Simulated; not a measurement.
# Si4Li4Ga4, PBE: a self-consistent calculation at fixed positions

Program: an electronic-structure code (development build), plane waves with its own PAW datasets. The cell is strained, with displaced atoms. It was generated, and needn't be a real material.

## Input

Lengths are in Å, energies in eV and positions fractional. Keys for the starting density, mixing and convergence are left out.

```yaml
crystal:
  lattice:
    - [-2.906514, 0.056876, 2.958586]
    - [3.041688, -6.071326, 2.980008]
    - [2.945886, 6.089275, 3.111709]
  atoms:
    - { symbol: Si, position: [0.01072, 0.240496, 0.762616] }
    - { symbol: Si, position: [0.02486, 0.759233, 0.269247] }
    - { symbol: Si, position: [0.531529, 0.228792, 0.250314] }
    - { symbol: Si, position: [0.522959, 0.768743, 0.698892] }
    - { symbol: Li, position: [0.066119, 0.017357, 0.975264] }
    - { symbol: Li, position: [0.971295, 0.53073, 0.513908] }
    - { symbol: Li, position: [0.551973, 0.995608, 0.453578] }
    - { symbol: Li, position: [0.462289, 0.491741, 0.00171] }
    - { symbol: Ga, position: [0.922096, 0.153418, 0.39651] }
    - { symbol: Ga, position: [0.061784, 0.621886, 0.916472] }
    - { symbol: Ga, position: [0.460324, 0.099689, 0.849863] }
    - { symbol: Ga, position: [0.44799, 0.596578, 0.370874] }
kpoints:
  mp_grid: { grid: [4, 3, 3], shift: [0.0, 0.0, 0.0] }
magnetization:
  spin_polarized: false
scf:
  occupations: { method: fermi_dirac }
  lower_state_search: "off"
hamiltonian:
  pseudopotentials: { kind: paw }
  xc: pbe
basis:
  ecutwfc: 420
```

## Result

- Free energy: -18491.8681 eV per cell, -1540.9890 eV per atom (its zero depends on the PAW datasets)
- Energy extrapolated to zero smearing: -18491.8149 eV per cell
- Valence electrons: 80
- k-points at the start of the run: 19
- Spin: not polarised

Electrons near each atom are the smooth valence density's integral over a sphere (radii in Å: Si 1.40, Li 1.40, Ga 1.40). The spheres may overlap, only waves up to 11 Å⁻¹ are summed, and the values aren't ionic charges.

| Atom | Electrons |
|---|---|
| Si 1 | 3.23 |
| Si 2 | 3.19 |
| Si 3 | 3.32 |
| Si 4 | 3.22 |
| Li 5 | 3.00 |
| Li 6 | 2.87 |
| Li 7 | 3.10 |
| Li 8 | 2.92 |
| Ga 9 | 12.30 |
| Ga 10 | 12.00 |
| Ga 11 | 12.33 |
| Ga 12 | 12.27 |

Long-wave Fourier components of the smooth valence density, as the integral over the cell of the density times exp(-iG·r), in electrons:

| h k l | d, Å | Re | Im |
|---|---|---|---|
| 0 0 1 | 7.001 | -1.45 | -0.51 |
| 0 1 0 | 6.976 | -0.73 | -1.54 |
| 0 1 -1 | 6.079 | -1.20 | -2.21 |
| 0 1 1 | 4.270 | 0.11 | 8.84 |
| 1 0 0 | 4.146 | -1.17 | -5.09 |
| 0 1 -2 | 3.667 | -7.91 | 2.37 |
| 0 2 -1 | 3.656 | 3.32 | -2.26 |
| 1 0 1 | 3.615 | 6.63 | -9.16 |
| 1 -1 0 | 3.566 | -8.81 | 6.35 |
| 1 1 0 | 3.562 | 4.82 | 5.65 |
| 1 0 -1 | 3.522 | -2.70 | -8.00 |
| 0 0 2 | 3.501 | 5.59 | 38.2 |
| 0 2 0 | 3.488 | 5.12 | -38.5 |
| 1 -1 1 | 3.469 | 4.85 | -34.0 |

This state isn't known to be the ground state.
